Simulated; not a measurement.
# O2PrEr2, RPBE: a self-consistent calculation at fixed positions

Program: an electronic-structure code (development build), plane waves with its own PAW datasets. The cell is a known structure type with other elements put in, then strained and with its atoms displaced. It was generated, and needn't be a real material.

## Input

Lengths are in Å, energies in eV and positions fractional. Keys for the starting density, mixing and convergence are left out.

```yaml
crystal:
  lattice:
    - [0.000966, 3.937486, -0.009698]
    - [3.954019, 0.000966, 0.006869]
    - [1.966629, 1.984563, -6.237458]
  atoms:
    - { symbol: O, position: [0.316189, 0.692245, 0.489414] }
    - { symbol: O, position: [0.784367, 0.268087, 0.500208] }
    - { symbol: Pr, position: [0.951399, 0.020917, 0.014196] }
    - { symbol: Er, position: [0.344093, 0.32274, 0.29951] }
    - { symbol: Er, position: [0.676701, 0.664863, 0.683882] }
kpoints:
  mp_grid: { grid: [5, 5, 3], shift: [0.0, 0.0, 0.0] }
magnetization:
  spin_polarized: false
scf:
  occupations: { method: fermi_dirac }
  lower_state_search: "off"
hamiltonian:
  pseudopotentials: { kind: paw }
  xc: rpbe
basis:
  ecutwfc: 420
```

## Result

- Free energy: -32281.3873 eV per cell, -6456.2775 eV per atom (its zero depends on the PAW datasets)
- Energy extrapolated to zero smearing: -32280.7609 eV per cell
- Valence electrons: 69
- k-points at the start of the run: 38
- Spin: not polarised

Electrons near each atom are the smooth valence density's integral over a sphere (radii in Å: O 0.95, Pr 1.40, Er 1.40). The spheres may overlap, only waves up to 11 Å⁻¹ are summed, and the values aren't ionic charges.

| Atom | Electrons |
|---|---|
| O 1 | 5.66 |
| O 2 | 5.67 |
| Pr 3 | 10.53 |
| Er 4 | 20.22 |
| Er 5 | 20.17 |

Long-wave Fourier components of the smooth valence density, as its integral over the cell times exp(-iG·r), in electrons:

| h k l | d, Å | Re | Im |
|---|---|---|---|
| 0 0 1 | 6.236 | -14.8 | -2.03 |
| 0 1 0 | 3.773 | -11.0 | -1.88 |
| 0 1 1 | 3.765 | -11.8 | -3.16 |
| 1 0 1 | 3.760 | -13.2 | 1.65 |
| 1 0 0 | 3.749 | -10.7 | 3.59 |
| 0 0 2 | 3.118 | -6.72 | -2.82 |
| 0 1 -1 | 2.870 | 35.1 | -0.40 |
| 1 0 2 | 2.866 | 31.8 | 1.75 |
| 0 1 2 | 2.860 | 28.6 | 1.67 |
| 1 0 -1 | 2.852 | 33.5 | -1.66 |
| 1 1 1 | 2.791 | 23.8 | 2.47 |
| 1 -1 0 | 2.789 | 24.7 | 2.68 |
| 1 -1 1 | 2.552 | 1.14 | -1.04 |
| 1 1 2 | 2.548 | 7.56 | -1.39 |

This state isn't known to be the ground state.
